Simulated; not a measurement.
# Co2Pr2Al, PBE: a self-consistent calculation at fixed positions

Program: an electronic-structure code (development build), plane waves with its own PAW datasets. The cell is strained, with displaced atoms. It was generated, and needn't be a real material.

## Input

Lengths are in Å, energies in eV and positions fractional. Keys for the starting density, mixing and convergence are left out.

```yaml
crystal:
  lattice:
    - [0.033721, 5.602212, 0.022821]
    - [4.31116, 0.025167, -0.03553]
    - [2.209772, 2.795794, -4.324125]
  atoms:
    - { symbol: Co, position: [0.811133, 0.498044, 0.944918] }
    - { symbol: Co, position: [0.226182, 0.520114, 0.9626] }
    - { symbol: Pr, position: [0.255216, 0.835334, 0.383516] }
    - { symbol: Pr, position: [0.67328, 0.193834, 0.610584] }
    - { symbol: Al, position: [0.010984, 0.977579, 0.036766] }
kpoints:
  mp_grid: { grid: [4, 5, 4], shift: [0.0, 0.0, 0.5] }
magnetization:
  spin_polarized: true
scf:
  occupations: { method: fermi_dirac }
hamiltonian:
  pseudopotentials: { kind: paw }
  xc: pbe
basis:
  ecutwfc: 420
```

## Result

- Free energy: -24659.6642 eV per cell, -4931.9328 eV per atom (its zero depends on the PAW datasets)
- Energy extrapolated to zero smearing: -24659.4355 eV per cell
- Valence electrons: 63
- k-points at the start of the run: 40
- Spin: collinear
- Total spin moment of the cell: about 3.7 μB

Electrons near each atom are the smooth valence density's integral over a sphere (radii in Å: Co 1.39, Pr 1.40, Al 1.40). The spheres may overlap, only waves up to 11 Å⁻¹ are summed, and the values aren't ionic charges. The spin moments are the program's own, from other spheres that don't overlap.

| Atom | Electrons | Spin moment, μB |
|---|---|---|
| Co 1 | 16.65 | -0.74 |
| Co 2 | 16.76 | -0.53 |
| Pr 3 | 10.57 | 2.00 |
| Pr 4 | 10.51 | 2.14 |
| Al 5 | 2.36 | 0.01 |

Long-wave Fourier components of the smooth valence density, as the integral over the cell of the density times exp(-iG·r), in electrons:

| h k l | d, Å | Re | Im |
|---|---|---|---|
| 1 0 0 | 4.718 | 5.03 | -2.08 |
| 1 0 1 | 4.682 | 0.04 | -1.35 |
| 0 0 1 | 4.317 | 16.8 | 7.82 |
| 0 1 1 | 3.883 | -22.1 | -6.95 |
| 0 1 0 | 3.831 | -20.4 | 1.22 |
| 1 1 1 | 3.436 | -16.1 | -2.63 |
| 1 -1 0 | 3.397 | -20.4 | -3.70 |
| 2 0 1 | 2.801 | -12.3 | 3.13 |
| 1 1 2 | 2.700 | 5.43 | 0.26 |
| 1 -1 -1 | 2.694 | -0.42 | 5.54 |
| 1 1 0 | 2.678 | 2.78 | 1.77 |
| 1 -1 1 | 2.646 | -0.69 | 0.25 |
| 1 0 -1 | 2.569 | 14.0 | -1.44 |
| 1 0 2 | 2.551 | 11.0 | 3.58 |

This state isn't known to be the ground state. An open f shell has many self-consistent states, and a run often ends in a higher one.
